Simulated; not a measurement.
# Ga2La2Br2, a composed functional: a self-consistent calculation at fixed positions

Program: an electronic-structure code (development build), plane waves with its own PAW datasets. The cell is a known structure type with other elements put in, at an estimated volume. It was generated, and needn't be a real material.

## Input

Lengths are in Å, energies in eV and positions fractional. Keys for the starting density, mixing and convergence are left out.

```yaml
crystal:
  lattice:
    - [4.289879, 0.0, 0.0]
    - [0.0, 4.289879, 0.0]
    - [0.0, 0.0, 7.624618]
  atoms:
    - { symbol: Ga, position: [0.0, 0.0, 0.0] }
    - { symbol: Ga, position: [0.5, 0.5, 0.0] }
    - { symbol: La, position: [0.5, 0.0, 0.1622] }
    - { symbol: La, position: [0.0, 0.5, 0.8378] }
    - { symbol: Br, position: [0.5, 0.0, 0.6349] }
    - { symbol: Br, position: [0.0, 0.5, 0.3651] }
kpoints:
  mp_grid: { grid: [4, 4, 3], shift: [0.5, 0.5, 0.5] }
magnetization:
  spin_polarized: false
scf:
  occupations: { method: fermi_dirac }
  lower_state_search: "off"
hamiltonian:
  pseudopotentials: { kind: paw }
  xc: { exchange: rpw86, correlation: pbe }
basis:
  ecutwfc: 420
```

## Result

- Free energy: -25872.7632 eV per cell, -4312.1272 eV per atom (its zero depends on the PAW datasets)
- Energy extrapolated to zero smearing: -25872.6894 eV per cell
- Valence electrons: 62
- k-points at the start of the run: 6
- Spin: not polarised

Electrons near each atom are the smooth valence density's integral over a sphere (radii in Å: Ga 1.40, La 1.40, Br 1.40). The spheres may overlap, only waves up to 11 Å⁻¹ are summed, and the values aren't ionic charges.

| Atom | Electrons |
|---|---|
| Ga 1 | 12.91 |
| Ga 2 | 12.91 |
| La 3 | 8.74 |
| La 4 | 8.74 |
| Br 5 | 6.05 |
| Br 6 | 6.05 |

Long-wave Fourier components of the smooth valence density, as its integral over the cell times exp(-iG·r), in electrons:

| h k l | d, Å | Re | Im |
|---|---|---|---|
| 0 0 1 | 7.625 | 25.9 | 0.00 |
| 0 0 2 | 3.812 | 14.7 | 0.00 |
| 0 1 1 | 3.739 | 0.00 | -3.42 |
| 0 1 -1 | 3.739 | 0.00 | 3.42 |
| 1 0 1 | 3.739 | 0.00 | 3.42 |
| 1 0 -1 | 3.739 | 0.00 | -3.42 |
| 1 1 0 | 3.033 | 4.24 | 0.00 |
| 1 -1 0 | 3.033 | 4.24 | 0.00 |
| 0 1 2 | 2.850 | 0.00 | -11.8 |
| 0 1 -2 | 2.850 | 0.00 | 11.8 |
| 1 0 2 | 2.850 | 0.00 | 11.8 |
| 1 0 -2 | 2.850 | 0.00 | -11.8 |
| 1 1 1 | 2.818 | 17.1 | 0.00 |
| 1 1 -1 | 2.818 | 17.1 | 0.00 |

This state isn't known to be the ground state.
